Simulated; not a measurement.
# Se4Pr2Rb2, PBEsol +U: a self-consistent calculation at fixed positions

Program: an electronic-structure code (development build), plane waves with its own PAW datasets. The cell matches entry 4318771 of the Crystallography Open Database, at 1.049 times its volume per atom.

## Input

Lengths are in Å, energies in eV and positions fractional. Keys for the starting density, mixing and convergence are left out.

```yaml
crystal:
  lattice:
    - [2.21128314, 1.27668526, 8.01211632]
    - [-2.21128314, 1.27668526, 8.01211632]
    - [0.0, -5.10674105, 16.02423263]
  atoms:
    - { symbol: Se, position: [0.23421, 0.23421, 0.117105] }
    - { symbol: Se, position: [0.23421, 0.23421, 0.617105] }
    - { symbol: Se, position: [0.76579, 0.76579, 0.382895] }
    - { symbol: Se, position: [0.76579, 0.76579, 0.882895] }
    - { symbol: Pr, position: [0.5, 0.5, 0.25], spin: 1.5 }
    - { symbol: Pr, position: [0.5, 0.5, 0.75], spin: -1.5 }
    - { symbol: Rb, position: [0.0, 0.0, 0.0] }
    - { symbol: Rb, position: [0.0, 0.0, 0.5] }
kpoints:
  mp_grid: { grid: [5, 5, 3], shift: [0.0, 0.0, 0.5] }
magnetization:
  spin_polarized: true
scf:
  occupations: { method: fermi_dirac, width: 0.077 }
hamiltonian:
  pseudopotentials: { kind: paw }
  xc: pbesol
  hubbard:
    projectors: all-electron-ortho-atomic
    sites: [{ species: Pr, l: f, u_eff: 6.0 }]
basis:
  ecutwfc: 420
```

## Result

- Free energy: -41825.7583 eV per cell, -5228.2198 eV per atom (its zero depends on the PAW datasets)
- Energy extrapolated to zero smearing: -41825.7583 eV per cell
- Valence electrons: 108
- k-points at the start of the run: 38 (the crystal's symmetry wasn't imposed)
- Spin: collinear
- Total spin moment of the cell: about 0.0 μB

Electrons near each atom are the smooth valence density's integral over a sphere (radii in Å: Se 1.40, Pr 1.40, Rb 1.40). The spheres may overlap, only waves up to 11 Å⁻¹ are summed, and the values aren't ionic charges. The spin moments are the program's own, from other spheres that don't overlap.

| Atom | Electrons | Spin moment, μB |
|---|---|---|
| Se 1 | 15.07 | -0.01 |
| Se 2 | 15.07 | 0.01 |
| Se 3 | 15.07 | -0.01 |
| Se 4 | 15.07 | 0.01 |
| Pr 5 | 10.27 | 2.00 |
| Pr 6 | 10.27 | -2.00 |
| Rb 7 | 7.45 | 0.00 |
| Rb 8 | 7.45 | 0.00 |

Long-wave Fourier components of the smooth valence density, as its integral over the cell times exp(-iG·r), in electrons:

| h k l | d, Å | Re | Im |
|---|---|---|---|
| 1 1 2 | 8.012 | -24.6 | 0.00 |
| 2 2 4 | 4.006 | -16.0 | 0.00 |
| 0 0 2 | 3.782 | 1.19 | 0.00 |
| 1 0 0 | 3.782 | 1.20 | 0.00 |
| 0 1 0 | 3.782 | 1.19 | 0.00 |
| 1 1 0 | 3.649 | -23.8 | 0.00 |
| 1 0 2 | 3.649 | -23.8 | 0.00 |
| 0 1 2 | 3.649 | -23.8 | 0.00 |
| 1 1 4 | 3.230 | 63.7 | 0.00 |
| 2 1 2 | 3.230 | 63.7 | 0.00 |
| 1 2 2 | 3.230 | 63.7 | 0.00 |
| 2 2 2 | 2.996 | 18.0 | 0.00 |
| 2 1 4 | 2.996 | 18.0 | 0.00 |
| 1 2 4 | 2.996 | 18.0 | 0.00 |

This state isn't known to be the ground state. An open f shell has many self-consistent states, and a run often ends in a higher one.
